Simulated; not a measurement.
# Ir2Mn6N2, a composed functional: a self-consistent calculation at fixed positions

Program: an electronic-structure code (development build), plane waves with its own PAW datasets. The cell is a slab in vacuum. It was generated, and needn't be a real material.

## Input

Lengths are in Å, energies in eV and positions fractional. Keys for the starting density, mixing and convergence are left out.

```yaml
crystal:
  lattice:
    - [5.497903, 0.0, 0.0]
    - [-2.680596, -4.751108, 0.0]
    - [0.0, 0.0, 20.58049651]
  atoms:
    - { symbol: Ir, position: [0.100272, 0.931729, 0.41960219] }
    - { symbol: Ir, position: [0.411023, 0.578917, 0.52688627] }
    - { symbol: Mn, position: [0.055897, 0.422566, 0.42021141] }
    - { symbol: Mn, position: [0.408694, 0.071484, 0.53202166] }
    - { symbol: Mn, position: [0.581739, 0.414207, 0.41386367] }
    - { symbol: Mn, position: [0.935564, 0.100822, 0.52633115] }
    - { symbol: Mn, position: [0.573475, 0.904385, 0.41301239] }
    - { symbol: Mn, position: [0.931163, 0.606036, 0.52301799] }
    - { symbol: "N", position: [0.795699, 0.273393, 0.47411647] }
    - { symbol: "N", position: [0.085192, 0.928097, 0.58698761] }
kpoints:
  mp_grid: { grid: [4, 4, 1], shift: [0.0, 0.0, 0.0] }
magnetization:
  spin_polarized: false
scf:
  occupations: { method: fermi_dirac }
  lower_state_search: "off"
hamiltonian:
  pseudopotentials: { kind: paw }
  xc:
    exchange: { pbe: { weight: 1.0, kappa: 0.728, mu: 0.1413 } }
    correlation: { pbe: { weight: 1.0, beta: 0.0883 } }
efield:
  axis: 3
  dipole_correction: true
  amplitude: 0.008
basis:
  ecutwfc: 420
```

## Result

- Free energy: -47546.1908 eV per cell, -4754.6191 eV per atom (its zero depends on the PAW datasets)
- Energy extrapolated to zero smearing: -47545.8741 eV per cell
- Valence electrons: 134
- k-points at the start of the run: 10
- Spin: not polarised

Electrons near each atom are the smooth valence density's integral over a sphere (radii in Å: Ir 1.40, Mn 1.40, N 1.02). The spheres may overlap, only waves up to 11 Å⁻¹ are summed, and the values aren't ionic charges.

| Atom | Electrons |
|---|---|
| Ir 1 | 15.72 |
| Ir 2 | 15.68 |
| Mn 3 | 15.20 |
| Mn 4 | 14.64 |
| Mn 5 | 14.36 |
| Mn 6 | 15.06 |
| Mn 7 | 14.28 |
| Mn 8 | 14.97 |
| N 9 | 5.26 |
| N 10 | 4.64 |

Long-wave Fourier components of the smooth valence density, as its integral over the cell times exp(-iG·r), in electrons:

| h k l | d, Å | Re | Im |
|---|---|---|---|
| 0 0 1 | 20.581 | -123 | -18.5 |
| 0 0 2 | 10.290 | 92.5 | 28.9 |
| 0 0 3 | 6.860 | -53.1 | -26.5 |
| 0 0 4 | 5.145 | 15.8 | 11.9 |
| 1 0 0 | 4.788 | 6.48 | -2.43 |
| 0 1 0 | 4.751 | 3.69 | -0.61 |
| 1 -1 0 | 4.729 | -2.79 | -4.75 |
| 1 0 1 | 4.664 | -3.38 | 3.98 |
| 1 0 -1 | 4.664 | -9.30 | 0.32 |
| 0 1 1 | 4.629 | -4.15 | 3.18 |
| 0 1 -1 | 4.629 | -1.60 | -1.34 |
| 1 -1 1 | 4.609 | 3.77 | 6.66 |
| 1 -1 -1 | 4.609 | 1.99 | 1.13 |
| 1 0 2 | 4.341 | 0.79 | -4.02 |

This state isn't known to be the ground state.
